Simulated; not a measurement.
# AgSbLi2, r2SCAN: a self-consistent calculation at fixed positions

Program: an electronic-structure code (development build), plane waves with its own PAW datasets. The cell matches entry 1509445 of the Crystallography Open Database, at 0.980 times its volume per atom.

## Input

Lengths are in Å, energies in eV and positions fractional. Keys for the starting density, mixing and convergence are left out.

```yaml
crystal:
  lattice:
    - [0.0, 3.269471, 3.269471]
    - [3.269471, 0.0, 3.269471]
    - [3.269471, 3.269471, 0.0]
  atoms:
    - { symbol: Ag, position: [0.75, 0.75, 0.75] }
    - { symbol: Sb, position: [0.0, 0.0, 0.0] }
    - { symbol: Li, position: [0.25, 0.25, 0.25] }
    - { symbol: Li, position: [0.5, 0.5, 0.5] }
kpoints:
  mp_grid: { grid: [5, 5, 5], shift: [0.0, 0.0, 0.0] }
magnetization:
  spin_polarized: false
scf:
  occupations: { method: fermi_dirac }
  lower_state_search: "off"
hamiltonian:
  pseudopotentials: { kind: paw }
  xc: r2scan
basis:
  ecutwfc: 500
```

## Result

- Free energy: -14515.3049 eV per cell, -3628.8262 eV per atom (its zero depends on the PAW datasets)
- Energy extrapolated to zero smearing: -14515.3041 eV per cell
- Valence electrons: 40
- k-points at the start of the run: 10
- Spin: not polarised

Electrons near each atom are the smooth valence density's integral over a sphere (radii in Å: Ag 1.40, Sb 1.40, Li 1.40). The spheres may overlap, only waves up to 11 Å⁻¹ are summed, and the values aren't ionic charges.

| Atom | Electrons |
|---|---|
| Ag 1 | 18.15 |
| Sb 2 | 13.25 |
| Li 3 | 2.71 |
| Li 4 | 2.59 |

Long-wave Fourier components of the smooth valence density, as its integral over the cell times exp(-iG·r), in electrons:

| h k l | d, Å | Re | Im |
|---|---|---|---|
| 0 1 0 | 3.775 | 8.51 | 12.5 |
| 1 0 0 | 3.775 | 8.51 | 12.5 |
| 1 1 1 | 3.775 | 8.51 | -12.5 |
| 0 0 1 | 3.775 | 8.51 | 12.5 |
| 0 1 1 | 3.269 | -3.87 | 0.00 |
| 1 0 1 | 3.269 | -3.87 | 0.00 |
| 1 1 0 | 3.269 | -3.87 | 0.00 |
| 1 1 2 | 2.312 | 20.0 | 0.00 |
| 1 -1 0 | 2.312 | 20.0 | 0.00 |
| 0 1 -1 | 2.312 | 20.0 | 0.00 |
| 1 0 -1 | 2.312 | 20.0 | 0.00 |
| 1 2 1 | 2.312 | 20.0 | 0.00 |
| 2 1 1 | 2.312 | 20.0 | 0.00 |
| 0 1 2 | 1.972 | 4.21 | -6.69 |

This state isn't known to be the ground state.
